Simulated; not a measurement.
# CsTeAg5S, r2SCAN: a self-consistent calculation at fixed positions

Program: an electronic-structure code (development build), plane waves with its own PAW datasets. The cell is a crystal's, with a point defect. It was generated, and needn't be a real material.

## Input

Lengths are in Å, energies in eV and positions fractional. Keys for the starting density, mixing and convergence are left out.

```yaml
crystal:
  lattice:
    - [4.275014, -0.133717, -0.021367]
    - [-0.133717, 4.410538, -0.067997]
    - [-0.055993, -0.178186, 11.372633]
  atoms:
    - { symbol: Cs, position: [0.537413, 0.497711, 0.499847] }
    - { symbol: Te, position: [0.500582, 0.498304, 0.006953] }
    - { symbol: Ag, position: [0.009952, 0.005994, 0.999417] }
    - { symbol: Ag, position: [0.03969, 0.496081, 0.207906] }
    - { symbol: Ag, position: [0.501451, 0.014003, 0.204022] }
    - { symbol: Ag, position: [0.930388, 0.511148, 0.816031] }
    - { symbol: Ag, position: [0.476162, 0.04626, 0.78579] }
    - { symbol: S, position: [0.015548, 0.038487, 0.311151] }
kpoints:
  mp_grid: { grid: [4, 4, 2], shift: [0.5, 0.0, 0.0] }
magnetization:
  spin_polarized: false
scf:
  occupations: { method: fermi_dirac }
  lower_state_search: "off"
hamiltonian:
  pseudopotentials: { kind: paw }
  xc: r2scan
basis:
  ecutwfc: 500
```

## Result

- Free energy: -51607.0213 eV per cell, -6450.8777 eV per atom (its zero depends on the PAW datasets)
- Energy extrapolated to zero smearing: -51607.0088 eV per cell
- Valence electrons: 126
- k-points at the start of the run: 16
- Spin: not polarised

Electrons near each atom are the smooth valence density's integral over a sphere (radii in Å: Cs 1.40, Te 1.40, Ag 1.40, S 1.32). The spheres may overlap, only waves up to 11 Å⁻¹ are summed, and the values aren't ionic charges.

| Atom | Electrons |
|---|---|
| Cs 1 | 6.68 |
| Te 2 | 14.11 |
| Ag 3 | 17.95 |
| Ag 4 | 18.10 |
| Ag 5 | 18.11 |
| Ag 6 | 17.95 |
| Ag 7 | 17.90 |
| S 8 | 5.45 |

Long-wave Fourier components of the smooth valence density, as its integral over the cell times exp(-iG·r), in electrons:

| h k l | d, Å | Re | Im |
|---|---|---|---|
| 0 0 1 | 11.368 | 45.0 | -6.48 |
| 0 0 2 | 5.684 | -22.0 | 4.44 |
| 0 1 0 | 4.403 | 1.64 | -6.93 |
| 1 0 0 | 4.269 | 0.81 | 0.44 |
| 0 1 -1 | 4.150 | 3.43 | 1.20 |
| 0 1 1 | 4.062 | 4.86 | -3.68 |
| 1 0 -1 | 4.011 | 15.5 | 3.89 |
| 1 0 1 | 3.982 | 0.64 | -5.27 |
| 0 0 3 | 3.789 | -19.5 | 3.56 |
| 0 1 -2 | 3.535 | -5.93 | 5.88 |
| 1 0 -2 | 3.432 | 6.06 | -6.38 |
| 0 1 2 | 3.429 | -4.18 | 2.39 |
| 1 0 2 | 3.395 | -3.52 | 8.29 |
| 1 -1 0 | 3.164 | -20.0 | -10.3 |

This state isn't known to be the ground state.
